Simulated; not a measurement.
# Si2O8Fe4Ge, PBE: a self-consistent calculation at fixed positions

Program: an electronic-structure code (development build), plane waves with its own PAW datasets. The cell is a crystal's, with a point defect. It was generated, and needn't be a real material.

## Input

Lengths are in Å, energies in eV and positions fractional. Keys for the starting density, mixing and convergence are left out.

```yaml
crystal:
  lattice:
    - [-0.0619, 4.347953, 4.330508]
    - [4.384981, -0.094424, 4.363033]
    - [4.296666, 4.292163, -0.006109]
  atoms:
    - { symbol: Si, position: [0.140473, 0.107216, 0.127088] }
    - { symbol: Si, position: [0.886197, 0.885843, 0.857228] }
    - { symbol: O, position: [0.222379, 0.232849, 0.25896] }
    - { symbol: O, position: [0.227645, 0.746508, 0.750431] }
    - { symbol: O, position: [0.236851, 0.229113, 0.788052] }
    - { symbol: O, position: [0.74514, 0.221629, 0.75832] }
    - { symbol: O, position: [0.778053, 0.24672, 0.23578] }
    - { symbol: O, position: [0.75792, 0.750156, 0.759442] }
    - { symbol: O, position: [0.24329, 0.768902, 0.263557] }
    - { symbol: O, position: [0.758401, 0.753503, 0.227732] }
    - { symbol: Fe, position: [0.496989, 0.496026, 0.510295] }
    - { symbol: Fe, position: [0.995893, 0.501362, 0.49775] }
    - { symbol: Fe, position: [0.499876, 0.501031, 0.996615] }
    - { symbol: Fe, position: [0.487548, 0.993757, 0.497108] }
    - { symbol: Ge, position: [0.949662, 0.938721, 0.131092] }
kpoints:
  mp_grid: { grid: [4, 4, 4], shift: [0.0, 0.5, 0.0] }
magnetization:
  spin_polarized: false
scf:
  occupations: { method: fermi_dirac }
  lower_state_search: "off"
hamiltonian:
  pseudopotentials: { kind: paw }
  xc: pbe
total_charge: -1
basis:
  ecutwfc: 420
```

## Result

- Free energy: -28001.4941 eV per cell, -1866.7663 eV per atom (its zero depends on the PAW datasets)
- Energy extrapolated to zero smearing: -28001.0241 eV per cell
- Valence electrons: 135
- k-points at the start of the run: 32
- Spin: not polarised

Electrons near each atom are the smooth valence density's integral over a sphere (radii in Å: Si 1.40, O 0.95, Fe 1.40, Ge 1.40). The spheres may overlap, only waves up to 11 Å⁻¹ are summed, and the values aren't ionic charges.

| Atom | Electrons |
|---|---|
| Si 1 | 6.44 |
| Si 2 | 5.61 |
| O 3 | 5.73 |
| O 4 | 5.72 |
| O 5 | 5.73 |
| O 6 | 5.72 |
| O 7 | 5.72 |
| O 8 | 5.66 |
| O 9 | 5.78 |
| O 10 | 5.84 |
| Fe 11 | 15.40 |
| Fe 12 | 15.45 |
| Fe 13 | 15.30 |
| Fe 14 | 15.41 |
| Ge 15 | 14.95 |

Long-wave Fourier components of the smooth valence density, as its integral over the cell times exp(-iG·r), in electrons:

| h k l | d, Å | Re | Im |
|---|---|---|---|
| 0 1 0 | 5.120 | -10.2 | 5.00 |
| 1 0 0 | 5.070 | -9.46 | 2.41 |
| 0 0 1 | 4.984 | -14.2 | -7.71 |
| 1 1 1 | 4.975 | 31.1 | 1.22 |
| 0 1 1 | 4.370 | 10.3 | -7.24 |
| 1 0 1 | 4.365 | 9.55 | -5.51 |
| 1 1 0 | 4.350 | 9.22 | 4.80 |
| 1 -1 0 | 3.143 | 12.4 | -1.76 |
| 0 1 -1 | 3.095 | 6.09 | 8.89 |
| 1 2 1 | 3.092 | 6.77 | 4.19 |
| 1 0 -1 | 3.074 | 6.65 | 12.3 |
| 2 1 1 | 3.068 | 7.30 | 0.72 |
| 1 1 2 | 3.037 | 3.72 | -11.2 |
| 0 2 1 | 2.665 | -12.0 | -1.48 |

This state isn't known to be the ground state.
